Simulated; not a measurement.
# N8, PBE0: a self-consistent calculation at fixed positions

Program: an electronic-structure code (development build), plane waves with its own PAW datasets. The cell is strained, with displaced atoms. It was generated, and needn't be a real material.

## Input

Lengths are in Å, energies in eV and positions fractional. Keys for the starting density, mixing and convergence are left out.

```yaml
crystal:
  lattice:
    - [5.77703613, -0.07775983, 0.00345529]
    - [-0.07775983, 5.45649434, 0.00297393]
    - [0.00345529, 0.00297393, 5.80099628]
  atoms:
    - { symbol: "N", position: [0.06083263, 0.05787555, 0.05577643] }
    - { symbol: "N", position: [0.44968701, 0.94739596, 0.55329013] }
    - { symbol: "N", position: [0.55718106, 0.4544614, 0.94838438] }
    - { symbol: "N", position: [0.95161806, 0.56081076, 0.44732557] }
    - { symbol: "N", position: [0.94553888, 0.94885245, 0.95793914] }
    - { symbol: "N", position: [0.55442011, 0.04041642, 0.44008004] }
    - { symbol: "N", position: [0.44696565, 0.55036269, 0.05596927] }
    - { symbol: "N", position: [0.05361294, 0.45243171, 0.54511714] }
kpoints:
  mp_grid: { grid: [2, 2, 2], shift: [0, 0, 0] }
magnetization:
  spin_polarized: false
scf:
  occupations: { method: fermi_dirac }
hamiltonian:
  pseudopotentials: { kind: paw }
  xc: pbe0
basis:
  ecutwfc: 420
```

## Result

The hybrid ran on the mesh above. Its free energy and density were then corrected to a 3×4×3 mesh, by adding the change that a PBE run showed between the two meshes.

- Free energy: -3070.0888 eV per cell, -383.7611 eV per atom (its zero depends on the PAW datasets)
- Valence electrons: 40
- k-points at the start of the run: 8
- Spin: not polarised

Electrons near each atom are the smooth valence density's integral over a sphere (radii in Å: N 1.02). The spheres may overlap, only waves up to 11 Å⁻¹ are summed, and the values aren't ionic charges.

| Atom | Electrons |
|---|---|
| N 1 | 5.74 |
| N 2 | 5.87 |
| N 3 | 5.76 |
| N 4 | 5.86 |
| N 5 | 5.74 |
| N 6 | 5.86 |
| N 7 | 5.76 |
| N 8 | 5.86 |

Long-wave Fourier components of the smooth valence density, as its integral over the cell times exp(-iG·r), in electrons:

| h k l | d, Å | Re | Im |
|---|---|---|---|
| 0 0 1 | 5.801 | 0.05 | -0.85 |
| 1 0 0 | 5.775 | -0.03 | -0.09 |
| 0 1 0 | 5.455 | 0.02 | 0.61 |
| 1 0 1 | 4.095 | -0.21 | -0.15 |
| 1 0 -1 | 4.090 | -0.03 | 0.29 |
| 1 -1 0 | 4.022 | 0.07 | 0.27 |
| 0 1 1 | 3.976 | -0.04 | -0.81 |
| 0 1 -1 | 3.972 | -0.02 | -0.32 |
| 1 1 0 | 3.912 | -0.44 | -0.16 |
| 1 -1 1 | 3.305 | 23.7 | -0.37 |
| 1 -1 -1 | 3.305 | 23.4 | -0.10 |
| 1 1 1 | 3.246 | 23.4 | -0.49 |
| 1 1 -1 | 3.241 | 23.0 | -0.60 |
| 0 0 2 | 2.901 | 19.8 | -0.13 |

This state isn't known to be the ground state.
